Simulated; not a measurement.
# Cl2Bi4O8Yb2, PBE: a self-consistent calculation at fixed positions

Program: an electronic-structure code (development build), plane waves with its own PAW datasets. The cell is strained, with displaced atoms. It was generated, and needn't be a real material.

## Input

Lengths are in Å, energies in eV and positions fractional. Keys for the starting density, mixing and convergence are left out.

```yaml
crystal:
  lattice:
    - [7.765324, 0.007914, -0.0009]
    - [0.003957, 3.874422, -0.001627]
    - [3.881621, 0.000193, 8.966143]
  atoms:
    - { symbol: Cl, position: [0.232589, 0.03589, 0.511712] }
    - { symbol: Cl, position: [0.740816, 0.002305, 0.504765] }
    - { symbol: Bi, position: [0.38954, 0.417433, 0.718016] }
    - { symbol: Bi, position: [0.904429, 0.483491, 0.716048] }
    - { symbol: Bi, position: [0.129768, 0.487139, 0.278895] }
    - { symbol: Bi, position: [0.628304, 0.480112, 0.292761] }
    - { symbol: O, position: [0.337319, 0.009762, 0.845493] }
    - { symbol: O, position: [0.797217, 0.018092, 0.856278] }
    - { symbol: O, position: [0.073825, 0.517947, 0.858523] }
    - { symbol: O, position: [0.573221, 0.530087, 0.832617] }
    - { symbol: O, position: [0.162161, 0.982746, 0.172019] }
    - { symbol: O, position: [0.68027, 0.005419, 0.154983] }
    - { symbol: O, position: [0.418952, 0.500242, 0.154432] }
    - { symbol: O, position: [0.947015, 0.481989, 0.136837] }
    - { symbol: Yb, position: [0.978758, 0.00724, 0.010931] }
    - { symbol: Yb, position: [0.492438, 0.019214, 0.002294] }
kpoints:
  mp_grid: { grid: [3, 5, 2], shift: [0.0, 0.5, 0.5] }
magnetization:
  spin_polarized: false
scf:
  occupations: { method: fermi_dirac }
  lower_state_search: "off"
hamiltonian:
  pseudopotentials: { kind: paw }
  xc: pbe
basis:
  ecutwfc: 420
```

## Result

- Free energy: -83882.3381 eV per cell, -5242.6461 eV per atom (its zero depends on the PAW datasets)
- Energy extrapolated to zero smearing: -83882.0758 eV per cell
- Valence electrons: 170
- k-points at the start of the run: 15
- Spin: not polarised

Electrons near each atom are the smooth valence density's integral over a sphere (radii in Å: Cl 1.28, Bi 1.40, O 0.95, Yb 1.40). The spheres may overlap, only waves up to 11 Å⁻¹ are summed, and the values aren't ionic charges.

| Atom | Electrons |
|---|---|
| Cl 1 | 6.20 |
| Cl 2 | 6.19 |
| Bi 3 | 12.92 |
| Bi 4 | 12.63 |
| Bi 5 | 12.87 |
| Bi 6 | 12.59 |
| O 7 | 5.74 |
| O 8 | 5.65 |
| O 9 | 5.64 |
| O 10 | 5.64 |
| O 11 | 5.70 |
| O 12 | 5.67 |
| O 13 | 5.69 |
| O 14 | 5.67 |
| Yb 15 | 22.11 |
| Yb 16 | 22.03 |

Long-wave Fourier components of the smooth valence density, as its integral over the cell times exp(-iG·r), in electrons:

| h k l | d, Å | Re | Im |
|---|---|---|---|
| 0 0 1 | 8.967 | 47.3 | -1.25 |
| 1 0 0 | 7.127 | 0.47 | 0.78 |
| 1 0 1 | 7.125 | 0.48 | -1.17 |
| 1 0 -1 | 4.737 | 1.04 | 4.41 |
| 1 0 2 | 4.736 | -0.64 | -0.74 |
| 0 0 2 | 4.483 | -4.20 | -3.32 |
| 2 0 1 | 3.883 | 8.15 | 12.1 |
| 0 1 0 | 3.874 | 8.85 | -11.5 |
| 2 0 0 | 3.563 | 31.6 | 2.55 |
| 2 0 2 | 3.563 | 39.2 | 1.28 |
| 0 1 -1 | 3.558 | 31.5 | 0.47 |
| 0 1 1 | 3.555 | 37.1 | -1.12 |
| 1 1 0 | 3.407 | -4.12 | 6.84 |
| 1 1 1 | 3.406 | -1.17 | -2.34 |

This state isn't known to be the ground state.
